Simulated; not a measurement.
# La4As8, r2SCAN with spin-orbit coupling: a self-consistent calculation at fixed positions

Program: an electronic-structure code (development build), plane waves with its own PAW datasets. The cell is a known structure type with other elements put in, then strained and with its atoms displaced. It was generated, and needn't be a real material.

## Input

Lengths are in Å, energies in eV and positions fractional. Keys for the starting density, mixing and convergence are left out.

```yaml
crystal:
  lattice:
    - [7.470224, -0.10826, -0.181716]
    - [-0.057645, 3.784627, -0.043467]
    - [-0.238839, -0.107296, 9.412859]
  atoms:
    - { symbol: La, position: [0.221513, 0.25025, 0.346872] }
    - { symbol: La, position: [0.258206, 0.766907, 0.826567] }
    - { symbol: La, position: [0.725168, 0.240884, 0.161293] }
    - { symbol: La, position: [0.758394, 0.679898, 0.657019] }
    - { symbol: As, position: [0.093205, 0.217401, 0.044489] }
    - { symbol: As, position: [0.391841, 0.766922, 0.509953] }
    - { symbol: As, position: [0.61269, 0.23368, 0.461672] }
    - { symbol: As, position: [0.894918, 0.799116, 0.97045] }
    - { symbol: As, position: [0.090975, 0.232619, 0.653315] }
    - { symbol: As, position: [0.37802, 0.740238, 0.16662] }
    - { symbol: As, position: [0.581966, 0.234649, 0.851621] }
    - { symbol: As, position: [0.929574, 0.694973, 0.370917] }
kpoints:
  mp_grid: { grid: [3, 5, 2], shift: [0.5, 0.0, 0.0] }
magnetization:
  noncollinear: true
  spin_orbit: true
scf:
  occupations: { method: fermi_dirac, width: 0.0429 }
hamiltonian:
  pseudopotentials: { kind: paw_fr }
  xc: r2scan
basis:
  ecutwfc: 500
```

## Result

- Free energy: -63903.3006 eV per cell, -5325.2751 eV per atom (its zero depends on the PAW datasets)
- Energy extrapolated to zero smearing: -63903.2754 eV per cell
- Valence electrons: 164
- k-points at the start of the run: 16
- Spin: spinor wavefunctions, with every site's spin moment under 0.01 μB

Electrons near each atom are the smooth valence density's integral over a sphere (radii in Å: La 1.40, As 1.40). The spheres may overlap, only waves up to 11 Å⁻¹ are summed, and the values aren't ionic charges.

| Atom | Electrons |
|---|---|
| La 1 | 8.55 |
| La 2 | 8.38 |
| La 3 | 8.33 |
| La 4 | 8.40 |
| As 5 | 14.34 |
| As 6 | 14.30 |
| As 7 | 14.30 |
| As 8 | 14.36 |
| As 9 | 14.21 |
| As 10 | 14.11 |
| As 11 | 14.12 |
| As 12 | 14.15 |

Long-wave Fourier components of the smooth valence density, as its integral over the cell times exp(-iG·r), in electrons:

| h k l | d, Å | Re | Im |
|---|---|---|---|
| 0 0 1 | 9.402 | -4.00 | -2.84 |
| 1 0 0 | 7.461 | 3.60 | -3.23 |
| 1 0 -1 | 5.992 | 16.3 | 1.03 |
| 1 0 1 | 5.707 | 9.06 | 0.93 |
| 0 0 2 | 4.701 | 18.5 | 3.70 |
| 1 0 -2 | 4.071 | 16.1 | 10.4 |
| 1 0 2 | 3.890 | -10.0 | 0.94 |
| 0 1 0 | 3.783 | 4.49 | -1.56 |
| 2 0 0 | 3.730 | 8.34 | -2.03 |
| 0 1 -1 | 3.539 | -2.88 | -5.70 |
| 2 0 -1 | 3.529 | -20.5 | -0.86 |
| 0 1 1 | 3.481 | 17.1 | 1.17 |
| 1 -1 0 | 3.416 | -4.90 | -3.60 |
| 2 0 1 | 3.409 | 19.6 | 1.77 |

This state isn't known to be the ground state.
